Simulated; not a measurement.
# Ir3ScSi, a composed functional: a self-consistent calculation at fixed positions

Program: an electronic-structure code (development build), plane waves with its own PAW datasets. The cell is a known structure type with other elements put in, at an estimated volume. It was generated, and needn't be a real material.

## Input

Lengths are in Å, energies in eV and positions fractional. Keys for the starting density, mixing and convergence are left out.

```yaml
crystal:
  lattice:
    - [4.174666, 0.0, 0.0]
    - [0.0, 4.174666, 0.0]
    - [0.0, 0.0, 4.174666]
  atoms:
    - { symbol: Ir, position: [0.0, 0.5, 0.5] }
    - { symbol: Ir, position: [0.5, 0.0, 0.5] }
    - { symbol: Ir, position: [0.5, 0.5, 0.0] }
    - { symbol: Sc, position: [0.0, 0.0, 0.0] }
    - { symbol: Si, position: [0.5, 0.5, 0.5] }
kpoints:
  mp_grid: { grid: [4, 4, 4], shift: [0.0, 0.0, 0.0] }
magnetization:
  spin_polarized: false
scf:
  occupations: { method: fermi_dirac }
  lower_state_search: "off"
hamiltonian:
  pseudopotentials: { kind: paw }
  xc:
    exchange: { pbe: { weight: 1.0, kappa: 0.916, mu: 0.1341 } }
    correlation: pbe
basis:
  ecutwfc: 420
```

## Result

- Free energy: -38139.1548 eV per cell, -7627.8310 eV per atom (its zero depends on the PAW datasets)
- Energy extrapolated to zero smearing: -38139.1292 eV per cell
- Valence electrons: 66
- k-points at the start of the run: 10
- Spin: not polarised

Electrons near each atom are the smooth valence density's integral over a sphere (radii in Å: Ir 1.40, Sc 1.40, Si 1.40). The spheres may overlap, only waves up to 11 Å⁻¹ are summed, and the values aren't ionic charges.

| Atom | Electrons |
|---|---|
| Ir 1 | 16.49 |
| Ir 2 | 16.49 |
| Ir 3 | 16.49 |
| Sc 4 | 9.56 |
| Si 5 | 7.23 |

Long-wave Fourier components of the smooth valence density, as its integral over the cell times exp(-iG·r), in electrons:

| h k l | d, Å | Re | Im |
|---|---|---|---|
| 0 0 1 | 4.175 | -6.92 | 0.00 |
| 0 1 0 | 4.175 | -6.92 | 0.00 |
| 1 0 0 | 4.175 | -6.92 | 0.00 |
| 0 1 1 | 2.952 | -2.58 | 0.00 |
| 0 1 -1 | 2.952 | -2.58 | 0.00 |
| 1 0 1 | 2.952 | -2.58 | 0.00 |
| 1 0 -1 | 2.952 | -2.58 | 0.00 |
| 1 1 0 | 2.952 | -2.58 | 0.00 |
| 1 -1 0 | 2.952 | -2.58 | 0.00 |
| 1 1 1 | 2.410 | 27.6 | 0.00 |
| 1 1 -1 | 2.410 | 27.6 | 0.00 |
| 1 -1 1 | 2.410 | 27.6 | 0.00 |
| 1 -1 -1 | 2.410 | 27.6 | 0.00 |
| 0 0 2 | 2.087 | 22.8 | 0.00 |

This state isn't known to be the ground state.
